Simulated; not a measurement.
# Tb2Cr2O8, PBE: a self-consistent calculation at fixed positions

Program: an electronic-structure code (development build), plane waves with its own PAW datasets. The cell is disordered. It was generated, and needn't be a real material.

## Input

Lengths are in Å, energies in eV and positions fractional. Keys for the starting density, mixing and convergence are left out.

```yaml
crystal:
  lattice:
    - [6.529586, 0.142287, 0.778872]
    - [0.516616, 4.805093, -0.204204]
    - [1.136002, 0.861736, 5.291458]
  atoms:
    - { symbol: Tb, position: [0.003725, 0.711694, 0.739663] }
    - { symbol: Tb, position: [0.32808, 0.228048, 0.374795] }
    - { symbol: Cr, position: [0.612268, 0.062015, 0.707475] }
    - { symbol: Cr, position: [0.430536, 0.568641, 0.842932] }
    - { symbol: O, position: [0.911035, 0.804031, 0.222116] }
    - { symbol: O, position: [0.724113, 0.411728, 0.291099] }
    - { symbol: O, position: [0.274632, 0.157578, 0.945795] }
    - { symbol: O, position: [0.506557, 0.805457, 0.119237] }
    - { symbol: O, position: [0.754825, 0.124261, 0.015212] }
    - { symbol: O, position: [0.722778, 0.658962, 0.50611] }
    - { symbol: O, position: [0.90941, 0.286976, 0.509726] }
    - { symbol: O, position: [0.029472, 0.184353, 0.890477] }
kpoints:
  mp_grid: { grid: [3, 4, 4], shift: [0.5, 0.0, 0.5] }
magnetization:
  spin_polarized: false
scf:
  occupations: { method: fermi_dirac }
  lower_state_search: "off"
hamiltonian:
  pseudopotentials: { kind: paw }
  xc: pbe
basis:
  ecutwfc: 420
```

## Result

- Free energy: -31152.5788 eV per cell, -2596.0482 eV per atom (its zero depends on the PAW datasets)
- Energy extrapolated to zero smearing: -31151.6633 eV per cell
- Valence electrons: 114
- k-points at the start of the run: 24
- Spin: not polarised

Electrons near each atom are the smooth valence density's integral over a sphere (radii in Å: Tb 1.40, Cr 1.40, O 0.95). The spheres may overlap, only waves up to 11 Å⁻¹ are summed, and the values aren't ionic charges.

| Atom | Electrons |
|---|---|
| Tb 1 | 16.75 |
| Tb 2 | 16.75 |
| Cr 3 | 13.11 |
| Cr 4 | 13.03 |
| O 5 | 5.32 |
| O 6 | 5.27 |
| O 7 | 5.46 |
| O 8 | 5.41 |
| O 9 | 5.34 |
| O 10 | 5.41 |
| O 11 | 5.39 |
| O 12 | 5.42 |

Long-wave Fourier components of the smooth valence density, as its integral over the cell times exp(-iG·r), in electrons:

| h k l | d, Å | Re | Im |
|---|---|---|---|
| 1 0 0 | 6.202 | -5.31 | 4.23 |
| 0 0 1 | 5.157 | -1.00 | 16.8 |
| 0 1 0 | 4.774 | 2.55 | -6.36 |
| 1 0 1 | 4.763 | -4.23 | 1.48 |
| 1 1 0 | 3.945 | -11.6 | 12.7 |
| 0 1 1 | 3.701 | -7.97 | 6.58 |
| 1 1 1 | 3.679 | -0.59 | 5.75 |
| 1 -1 0 | 3.640 | 8.52 | -6.30 |
| 1 0 -1 | 3.469 | -1.28 | -9.06 |
| 0 1 -1 | 3.334 | 16.6 | 6.71 |
| 1 -1 1 | 3.130 | -6.96 | 2.77 |
| 2 0 1 | 3.122 | 21.8 | 21.7 |
| 2 0 0 | 3.101 | 8.67 | 12.1 |
| 1 -1 -1 | 2.838 | 7.20 | 24.2 |

This state isn't known to be the ground state.
